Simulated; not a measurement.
# Si2NdAl2, PBE: a self-consistent calculation at fixed positions

Program: an electronic-structure code (development build), plane waves with its own PAW datasets. The cell is a known structure type with other elements put in, at an estimated volume. It was generated, and needn't be a real material.

## Input

Lengths are in Å, energies in eV and positions fractional. Keys for the starting density, mixing and convergence are left out.

```yaml
crystal:
  lattice:
    - [4.186947, 0.0, 0.0]
    - [-2.093474, 3.626006, 0.0]
    - [0.0, 0.0, 6.572056]
  atoms:
    - { symbol: Si, position: [0.3333, 0.6667, 0.2585] }
    - { symbol: Si, position: [0.6667, 0.3333, 0.7415] }
    - { symbol: Nd, position: [0.0, 0.0, 0.0] }
    - { symbol: Al, position: [0.3333, 0.6667, 0.6459] }
    - { symbol: Al, position: [0.6667, 0.3333, 0.3541] }
kpoints:
  mp_grid: { grid: [5, 5, 3], shift: [0.0, 0.0, 0.0] }
magnetization:
  spin_polarized: false
scf:
  occupations: { method: fermi_dirac, width: 0.0188 }
  lower_state_search: "off"
hamiltonian:
  pseudopotentials: { kind: paw }
  xc: pbe
basis:
  ecutwfc: 420
```

## Result

- Free energy: -9677.7021 eV per cell, -1935.5404 eV per atom (its zero depends on the PAW datasets)
- Energy extrapolated to zero smearing: -9677.6852 eV per cell
- Valence electrons: 28
- k-points at the start of the run: 24
- Spin: not polarised

Electrons near each atom are the smooth valence density's integral over a sphere (radii in Å: Si 1.40, Nd 1.40, Al 1.40). The spheres may overlap, only waves up to 11 Å⁻¹ are summed, and the values aren't ionic charges.

| Atom | Electrons |
|---|---|
| Si 1 | 3.56 |
| Si 2 | 3.56 |
| Nd 3 | 11.61 |
| Al 4 | 2.20 |
| Al 5 | 2.20 |

Long-wave Fourier components of the smooth valence density, as its integral over the cell times exp(-iG·r), in electrons:

| h k l | d, Å | Re | Im |
|---|---|---|---|
| 0 0 1 | 6.572 | 8.72 | 0.00 |
| 0 1 0 | 3.626 | 5.38 | 0.00 |
| 1 0 0 | 3.626 | 5.38 | 0.00 |
| 1 -1 0 | 3.626 | 5.38 | 0.00 |
| 0 0 2 | 3.286 | 4.12 | 0.00 |
| 0 1 1 | 3.175 | 8.82 | 0.00 |
| 0 1 -1 | 3.175 | 6.01 | 0.00 |
| 1 0 1 | 3.175 | 6.01 | 0.00 |
| 1 0 -1 | 3.175 | 8.82 | 0.00 |
| 1 -1 1 | 3.175 | 8.82 | 0.00 |
| 1 -1 -1 | 3.175 | 6.01 | 0.00 |
| 0 1 2 | 2.435 | 5.27 | 0.00 |
| 0 1 -2 | 2.435 | 5.26 | 0.00 |
| 1 0 2 | 2.435 | 5.26 | 0.00 |

This state isn't known to be the ground state.
